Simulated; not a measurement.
# NbS2, PBE: a self-consistent calculation at fixed positions

Program: an electronic-structure code (development build), plane waves with its own PAW datasets. The cell is a known structure type with other elements put in, then strained and with its atoms displaced. It was generated, and needn't be a real material.

## Input

Lengths are in Å, energies in eV and positions fractional. Keys for the starting density, mixing and convergence are left out.

```yaml
crystal:
  lattice:
    - [3.134851, 0.020194, 0.004119]
    - [-1.549937, 2.699914, -0.000349]
    - [-0.003621, -1.802817, 6.137239]
  atoms:
    - { symbol: Nb, position: [0.001503, 0.002214, 0.994317] }
    - { symbol: S, position: [0.268045, 0.506642, 0.754461] }
    - { symbol: S, position: [0.426739, 0.878117, 0.249674] }
kpoints:
  mp_grid: { grid: [7, 7, 3], shift: [0.0, 0.0, 0.5] }
magnetization:
  spin_polarized: true
scf:
  occupations: { method: gaussian, width: 0.1757 }
hamiltonian:
  pseudopotentials: { kind: paw }
  xc: pbe
basis:
  ecutwfc: 420
```

## Result

- Free energy: -6358.8428 eV per cell, -2119.6143 eV per atom (its zero depends on the PAW datasets)
- Energy extrapolated to zero smearing: -6358.8263 eV per cell
- Valence electrons: 25
- k-points at the start of the run: 74
- Spin: collinear, with every site's spin moment under 0.01 μB

Electrons near each atom are the smooth valence density's integral over a sphere (radii in Å: Nb 1.40, S 1.32). The spheres may overlap, only waves up to 11 Å⁻¹ are summed, and the values aren't ionic charges.

| Atom | Electrons |
|---|---|
| Nb 1 | 12.00 |
| S 2 | 5.69 |
| S 3 | 5.58 |

Long-wave Fourier components of the smooth valence density, as the integral over the cell of the density times exp(-iG·r), in electrons:

| h k l | d, Å | Re | Im |
|---|---|---|---|
| 0 0 1 | 6.138 | 11.0 | 0.38 |
| 0 0 2 | 3.069 | 1.52 | 0.65 |
| 1 0 0 | 2.700 | 3.82 | -3.20 |
| 0 1 -1 | 2.680 | 4.50 | 3.41 |
| 1 -1 0 | 2.669 | 4.06 | 2.80 |
| 1 0 -1 | 2.614 | 4.62 | -1.94 |
| 0 1 0 | 2.600 | 5.16 | 1.43 |
| 1 -1 1 | 2.591 | 4.28 | 2.34 |
| 1 0 1 | 2.350 | 5.71 | 1.20 |
| 0 1 -2 | 2.334 | 5.23 | -1.33 |
| 1 -1 -1 | 2.326 | 5.85 | -1.57 |
| 1 0 -2 | 2.189 | 5.47 | 1.33 |
| 0 1 1 | 2.184 | 5.09 | -1.92 |
| 1 -1 2 | 2.178 | 5.23 | -1.12 |

This state isn't known to be the ground state.
